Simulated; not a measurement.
# Ca2Ir2O6, PBE: a self-consistent calculation at fixed positions

Program: an electronic-structure code (development build), plane waves with its own PAW datasets. The cell is strained, with displaced atoms. It was generated, and needn't be a real material.

## Input

Lengths are in Å, energies in eV and positions fractional. Keys for the starting density, mixing and convergence are left out.

```yaml
crystal:
  lattice:
    - [3.145614, -0.000607, -0.01335]
    - [1.573764, -5.002483, -0.006147]
    - [0.031067, 0.00078, -7.340457]
  atoms:
    - { symbol: Ca, position: [0.258354, 0.508974, 0.747668] }
    - { symbol: Ca, position: [0.744888, 0.50202, 0.269671] }
    - { symbol: Ir, position: [0.977796, 0.030706, 0.987196] }
    - { symbol: Ir, position: [0.065328, 0.99766, 0.506818] }
    - { symbol: O, position: [0.899736, 0.136885, 0.76905] }
    - { symbol: O, position: [0.079615, 0.822361, 0.24695] }
    - { symbol: O, position: [0.575326, 0.737624, 0.96707] }
    - { symbol: O, position: [0.391916, 0.292571, 0.444297] }
    - { symbol: O, position: [0.37294, 0.257958, 0.061673] }
    - { symbol: O, position: [0.654523, 0.772638, 0.538293] }
kpoints:
  mp_grid: { grid: [6, 4, 3], shift: [0.0, 0.5, 0.5] }
magnetization:
  spin_polarized: false
scf:
  occupations: { method: fermi_dirac }
  lower_state_search: "off"
hamiltonian:
  pseudopotentials: { kind: paw }
  xc: pbe
total_charge: -2
basis:
  ecutwfc: 420
```

## Result

- Free energy: -30881.5047 eV per cell, -3088.1505 eV per atom (its zero depends on the PAW datasets)
- Energy extrapolated to zero smearing: -30881.4980 eV per cell
- Valence electrons: 92
- k-points at the start of the run: 36
- Spin: not polarised

Electrons near each atom are the smooth valence density's integral over a sphere (radii in Å: Ca 1.40, Ir 1.40, O 0.95). The spheres may overlap, only waves up to 11 Å⁻¹ are summed, and the values aren't ionic charges.

| Atom | Electrons |
|---|---|
| Ca 1 | 8.72 |
| Ca 2 | 8.93 |
| Ir 3 | 17.15 |
| Ir 4 | 16.58 |
| O 5 | 6.05 |
| O 6 | 5.75 |
| O 7 | 5.70 |
| O 8 | 5.73 |
| O 9 | 5.77 |
| O 10 | 5.85 |

Long-wave Fourier components of the smooth valence density, as its integral over the cell times exp(-iG·r), in electrons:

| h k l | d, Å | Re | Im |
|---|---|---|---|
| 0 0 1 | 7.340 | -0.47 | 0.21 |
| 0 1 0 | 5.002 | 16.3 | -0.94 |
| 0 1 -1 | 4.134 | -1.44 | -6.18 |
| 0 1 1 | 4.133 | 3.63 | 0.31 |
| 0 0 2 | 3.670 | 16.5 | 2.70 |
| 1 1 0 | 3.001 | 17.2 | -1.55 |
| 1 0 0 | 3.000 | 12.8 | -2.37 |
| 0 1 -2 | 2.959 | 23.3 | -0.35 |
| 0 1 2 | 2.959 | 25.6 | -2.33 |
| 1 1 1 | 2.786 | -0.86 | 3.43 |
| 1 0 1 | 2.785 | 2.84 | 4.42 |
| 1 1 -1 | 2.770 | 5.27 | -1.93 |
| 1 0 -1 | 2.769 | -2.58 | 1.25 |
| 0 2 0 | 2.501 | 7.12 | -1.37 |

This state isn't known to be the ground state.
